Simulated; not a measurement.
# F2LiIn, HSE06 with spin-orbit coupling: a self-consistent calculation at fixed positions

Program: an electronic-structure code (development build), plane waves with its own PAW datasets. The cell is a known structure type with other elements put in, then strained and with its atoms displaced. It was generated, and needn't be a real material.

## Input

Lengths are in Å, energies in eV and positions fractional. Keys for the starting density, mixing and convergence are left out.

```yaml
crystal:
  lattice:
    - [-0.015298, 2.942836, 2.918614]
    - [2.970972, -0.023853, 2.927169]
    - [2.94402, 2.924439, 0.003099]
  atoms:
    - { symbol: F, position: [0.238935, 0.236259, 0.243859] }
    - { symbol: F, position: [0.707303, 0.744379, 0.788217] }
    - { symbol: Li, position: [0.536791, 0.465272, 0.513779] }
    - { symbol: In, position: [0.9644, 0.015502, 0.022209] }
kpoints:
  mp_grid: { grid: [3, 3, 3], shift: [0, 0, 0] }
magnetization:
  noncollinear: true
  spin_orbit: true
scf:
  occupations: { method: fermi_dirac }
hamiltonian:
  pseudopotentials: { kind: paw_fr }
  xc: hse06
basis:
  ecutwfc: 420
```

## Result

The hybrid ran on the mesh above. Its free energy and density were then corrected to a 5×5×5 mesh, by adding the change that a PBE run showed between the two meshes.

- Free energy: -7421.8860 eV per cell, -1855.4715 eV per atom (its zero depends on the PAW datasets)
- Valence electrons: 30
- k-points at the start of the run: 14
- Spin: spinor wavefunctions, with every site's spin moment under 0.01 μB

Electrons near each atom are the smooth valence density's integral over a sphere (radii in Å: F 0.96, Li 1.40, In 1.40). The spheres may overlap, only waves up to 11 Å⁻¹ are summed, and the values aren't ionic charges.

| Atom | Electrons |
|---|---|
| F 1 | 6.73 |
| F 2 | 6.72 |
| Li 3 | 2.49 |
| In 4 | 11.40 |

Long-wave Fourier components of the smooth valence density, as its integral over the cell times exp(-iG·r), in electrons:

| h k l | d, Å | Re | Im |
|---|---|---|---|
| 0 1 0 | 3.422 | 6.83 | -1.21 |
| 1 0 0 | 3.409 | 5.20 | 2.14 |
| 1 1 1 | 3.385 | 5.72 | 0.03 |
| 0 0 1 | 3.381 | 8.01 | -1.16 |
| 0 1 1 | 2.965 | -1.78 | -1.07 |
| 1 0 1 | 2.945 | -1.82 | -0.68 |
| 1 1 0 | 2.921 | -1.48 | -1.56 |
| 1 -1 0 | 2.105 | 14.6 | 1.86 |
| 1 2 1 | 2.085 | 14.8 | 1.20 |
| 1 0 -1 | 2.077 | 14.0 | 3.73 |
| 0 1 -1 | 2.076 | 14.7 | 2.00 |
| 1 1 2 | 2.075 | 14.6 | -0.81 |
| 2 1 1 | 2.072 | 14.3 | 3.00 |
| 0 2 1 | 1.794 | 1.16 | -1.84 |

This state isn't known to be the ground state.
